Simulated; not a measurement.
# Nb2S2C, a composed functional: a self-consistent calculation at fixed positions

Program: an electronic-structure code (development build), plane waves with its own PAW datasets. The cell is strained, with displaced atoms. It was generated, and needn't be a real material.

## Input

Lengths are in Å, energies in eV and positions fractional. Keys for the starting density, mixing and convergence are left out.

```yaml
crystal:
  lattice:
    - [3.330477, 0.057167, 0.09624]
    - [-1.61573, 2.960841, -0.127481]
    - [0.251625, -0.239595, 8.388836]
  atoms:
    - { symbol: Nb, position: [0.304113, 0.658462, 0.153726], spin: 1.0 }
    - { symbol: Nb, position: [0.691691, 0.431802, 0.881728], spin: 1.0 }
    - { symbol: S, position: [0.3234, 0.693845, 0.677934] }
    - { symbol: S, position: [0.632521, 0.244333, 0.342396] }
    - { symbol: C, position: [0.027499, 0.992322, 0.995489] }
kpoints:
  mp_grid: { grid: [4, 4, 1], shift: [0, 0, 0] }
magnetization:
  spin_polarized: true
scf:
  occupations: { method: fermi_dirac }
hamiltonian:
  pseudopotentials: { kind: paw }
  xc: { exchange: pbe, correlation: pbe, exx: { coeff: 0.058 } }
basis:
  ecutwfc: 420
```

## Result

The hybrid ran on the mesh above. Its free energy and density were then corrected to a 6×6×2 mesh, by adding the change that a PBE run showed between the two meshes.

- Free energy: -11163.4087 eV per cell, -2232.6817 eV per atom (its zero depends on the PAW datasets)
- Valence electrons: 42
- k-points at the start of the run: 10
- Spin: collinear, with every site's spin moment under 0.01 μB

Electrons near each atom are the smooth valence density's integral over a sphere (radii in Å: Nb 1.40, S 1.32, C 1.06). The spheres may overlap, only waves up to 11 Å⁻¹ are summed, and the values aren't ionic charges.

| Atom | Electrons |
|---|---|
| Nb 1 | 11.46 |
| Nb 2 | 11.72 |
| S 3 | 5.28 |
| S 4 | 5.41 |
| C 5 | 4.04 |

Long-wave Fourier components of the smooth valence density, as its integral over the cell times exp(-iG·r), in electrons:

| h k l | d, Å | Re | Im |
|---|---|---|---|
| 0 0 1 | 8.368 | 13.7 | -1.25 |
| 0 0 2 | 4.184 | -3.28 | 1.23 |
| 0 1 0 | 2.985 | -8.18 | 2.82 |
| 1 0 0 | 2.950 | -5.07 | -0.84 |
| 0 1 -1 | 2.863 | -5.80 | 3.45 |
| 1 -1 0 | 2.861 | -5.55 | -1.65 |
| 1 0 1 | 2.805 | -4.78 | 1.21 |
| 0 0 3 | 2.789 | -3.05 | 2.74 |
| 1 -1 1 | 2.775 | 6.83 | 0.82 |
| 0 1 1 | 2.762 | -1.45 | -0.25 |
| 1 0 -1 | 2.760 | 6.02 | -0.14 |
| 1 -1 -1 | 2.644 | -4.03 | -4.85 |
| 0 1 -2 | 2.498 | -6.46 | -0.46 |
| 1 -1 2 | 2.454 | 15.3 | -0.15 |

This state isn't known to be the ground state.
